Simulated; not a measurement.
# H4Cu6O2La2, PBE: a self-consistent calculation at fixed positions

Program: an electronic-structure code (development build), plane waves with its own PAW datasets. The cell is a known structure type with other elements put in, then strained and with its atoms displaced. It was generated, and needn't be a real material.

## Input

Lengths are in Å, energies in eV and positions fractional. Keys for the starting density, mixing and convergence are left out.

```yaml
crystal:
  lattice:
    - [3.550978, 0.001584, -0.031935]
    - [0.003438, 7.732137, 0.077491]
    - [0.183014, 0.066794, 6.56663]
  atoms:
    - { symbol: H, position: [0.364901, 0.783659, 0.366737] }
    - { symbol: H, position: [0.902572, 0.220544, 0.863211] }
    - { symbol: H, position: [0.387963, 0.644058, 0.34898] }
    - { symbol: H, position: [0.894747, 0.351111, 0.827771] }
    - { symbol: Cu, position: [0.387119, 0.018481, 0.996774] }
    - { symbol: Cu, position: [0.874495, 0.975976, 0.497633] }
    - { symbol: O, position: [0.373085, 0.73823, 0.287093] }
    - { symbol: O, position: [0.895061, 0.260775, 0.779551] }
    - { symbol: Cu, position: [0.923698, 0.453834, 0.421126] }
    - { symbol: Cu, position: [0.450105, 0.538888, 0.90288] }
    - { symbol: La, position: [0.908234, 0.767855, 0.108023] }
    - { symbol: La, position: [0.398805, 0.237556, 0.626557] }
    - { symbol: Cu, position: [0.150796, 0.248537, 0.205936] }
    - { symbol: Cu, position: [0.652125, 0.753733, 0.704405] }
kpoints:
  mp_grid: { grid: [5, 3, 3], shift: [0.5, 0.5, 0.0] }
magnetization:
  spin_polarized: false
scf:
  occupations: { method: fermi_dirac }
  lower_state_search: "off"
hamiltonian:
  pseudopotentials: { kind: paw }
  xc: pbe
basis:
  ecutwfc: 420
```

## Result

- Free energy: -53421.7077 eV per cell, -3815.8363 eV per atom (its zero depends on the PAW datasets)
- Energy extrapolated to zero smearing: -53421.6274 eV per cell
- Valence electrons: 152
- k-points at the start of the run: 23
- Spin: not polarised

Electrons near each atom are the smooth valence density's integral over a sphere (radii in Å: H 0.66, Cu 1.40, O 0.95, La 1.40). The spheres may overlap, only waves up to 11 Å⁻¹ are summed, and the values aren't ionic charges.

| Atom | Electrons |
|---|---|
| H 1 | 2.45 |
| H 2 | 2.51 |
| H 3 | 1.52 |
| H 4 | 1.78 |
| Cu 5 | 18.56 |
| Cu 6 | 18.50 |
| O 7 | 6.63 |
| O 8 | 6.75 |
| Cu 9 | 18.54 |
| Cu 10 | 18.57 |
| La 11 | 8.66 |
| La 12 | 8.74 |
| Cu 13 | 18.38 |
| Cu 14 | 18.51 |

Long-wave Fourier components of the smooth valence density, as its integral over the cell times exp(-iG·r), in electrons:

| h k l | d, Å | Re | Im |
|---|---|---|---|
| 0 1 0 | 7.731 | 1.80 | -0.24 |
| 0 0 1 | 6.567 | -0.94 | 2.67 |
| 0 1 1 | 5.056 | -14.1 | -0.79 |
| 0 1 -1 | 4.956 | 16.4 | 2.11 |
| 0 2 0 | 3.865 | 3.74 | 3.17 |
| 1 0 0 | 3.550 | -1.03 | 2.46 |
| 0 2 1 | 3.361 | 6.75 | -18.4 |
| 0 2 -1 | 3.302 | -6.42 | -20.8 |
| 0 0 2 | 3.284 | 9.78 | 8.50 |
| 1 1 0 | 3.227 | -21.6 | -23.8 |
| 1 -1 0 | 3.226 | 22.1 | 21.7 |
| 1 0 1 | 3.148 | -53.3 | -59.2 |
| 1 0 -1 | 3.099 | -11.7 | -2.91 |
| 0 1 2 | 3.044 | 16.8 | -24.9 |

This state isn't known to be the ground state.
